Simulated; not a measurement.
# Ag2Zr2Ru3BrB2, r2SCAN: a self-consistent calculation at fixed positions

Program: an electronic-structure code (development build), plane waves with its own PAW datasets. The cell is a stack of two films. It was generated, and needn't be a real material.

## Input

Lengths are in Å, energies in eV and positions fractional. Keys for the starting density, mixing and convergence are left out.

```yaml
crystal:
  lattice:
    - [3.356758, -0.026512, -0.013692]
    - [-0.049341, 6.191335, 0.037493]
    - [-0.03675, 0.054072, 8.829652]
  atoms:
    - { symbol: Ag, position: [0.330379, 0.10678, 0.121112] }
    - { symbol: Ag, position: [0.830123, 0.917095, 0.341314] }
    - { symbol: Zr, position: [0.324904, 0.68532, 0.122913] }
    - { symbol: Zr, position: [0.841118, 0.375467, 0.336702] }
    - { symbol: Ru, position: [0.913889, 0.740019, 0.640221], spin: 2.0 }
    - { symbol: Ru, position: [0.940632, 0.988921, 0.879287], spin: 2.0 }
    - { symbol: Ru, position: [0.95719, 0.256734, 0.640214], spin: 2.0 }
    - { symbol: Br, position: [0.434165, 0.472434, 0.889193] }
    - { symbol: B, position: [0.411687, 0.49156, 0.56066] }
    - { symbol: B, position: [0.446095, 0.990975, 0.716539] }
kpoints:
  mp_grid: { grid: [5, 3, 2], shift: [0.0, 0.5, 0.0] }
magnetization:
  spin_polarized: true
scf:
  occupations: { method: methfessel_paxton, width: 0.0135 }
hamiltonian:
  pseudopotentials: { kind: paw }
  xc: r2scan
total_charge: -1
basis:
  ecutwfc: 500
```

## Result

- Free energy: -44357.8317 eV per cell, -4435.7832 eV per atom (its zero depends on the PAW datasets)
- Energy extrapolated to zero smearing: -44357.8318 eV per cell
- Valence electrons: 124
- k-points at the start of the run: 16
- Spin: collinear
- Total spin moment of the cell: about 1.9 μB

Electrons near each atom are the smooth valence density's integral over a sphere (radii in Å: Ag 1.40, Zr 1.40, Ru 1.40, Br 1.40, B 1.15). The spheres may overlap, only waves up to 11 Å⁻¹ are summed, and the values aren't ionic charges. The spin moments are the program's own, from other spheres that don't overlap.

| Atom | Electrons | Spin moment, μB |
|---|---|---|
| Ag 1 | 18.31 | 0.00 |
| Ag 2 | 18.17 | 0.01 |
| Zr 3 | 10.12 | -0.07 |
| Zr 4 | 10.00 | 0.01 |
| Ru 5 | 15.00 | 0.77 |
| Ru 6 | 15.20 | 0.86 |
| Ru 7 | 15.12 | 0.10 |
| Br 8 | 6.23 | 0.02 |
| B 9 | 2.62 | -0.04 |
| B 10 | 2.72 | -0.06 |

Long-wave Fourier components of the smooth valence density, as its integral over the cell times exp(-iG·r), in electrons:

| h k l | d, Å | Re | Im |
|---|---|---|---|
| 0 0 1 | 8.829 | -1.11 | -3.24 |
| 0 1 0 | 6.190 | 24.3 | 0.03 |
| 0 1 1 | 5.098 | 10.7 | -8.76 |
| 0 1 -1 | 5.040 | 10.5 | 4.09 |
| 0 0 2 | 4.415 | -12.9 | -12.1 |
| 0 1 2 | 3.615 | -9.32 | 6.39 |
| 0 1 -2 | 3.574 | -0.32 | -8.63 |
| 1 0 0 | 3.356 | 23.7 | 9.01 |
| 1 0 -1 | 3.146 | -12.6 | -38.7 |
| 1 0 1 | 3.129 | -22.0 | -8.41 |
| 0 2 0 | 3.095 | 1.15 | 2.63 |
| 1 -1 0 | 2.970 | 16.7 | 1.80 |
| 0 0 3 | 2.943 | 15.1 | 3.18 |
| 0 2 1 | 2.932 | 16.4 | -28.0 |

This state isn't known to be the ground state.
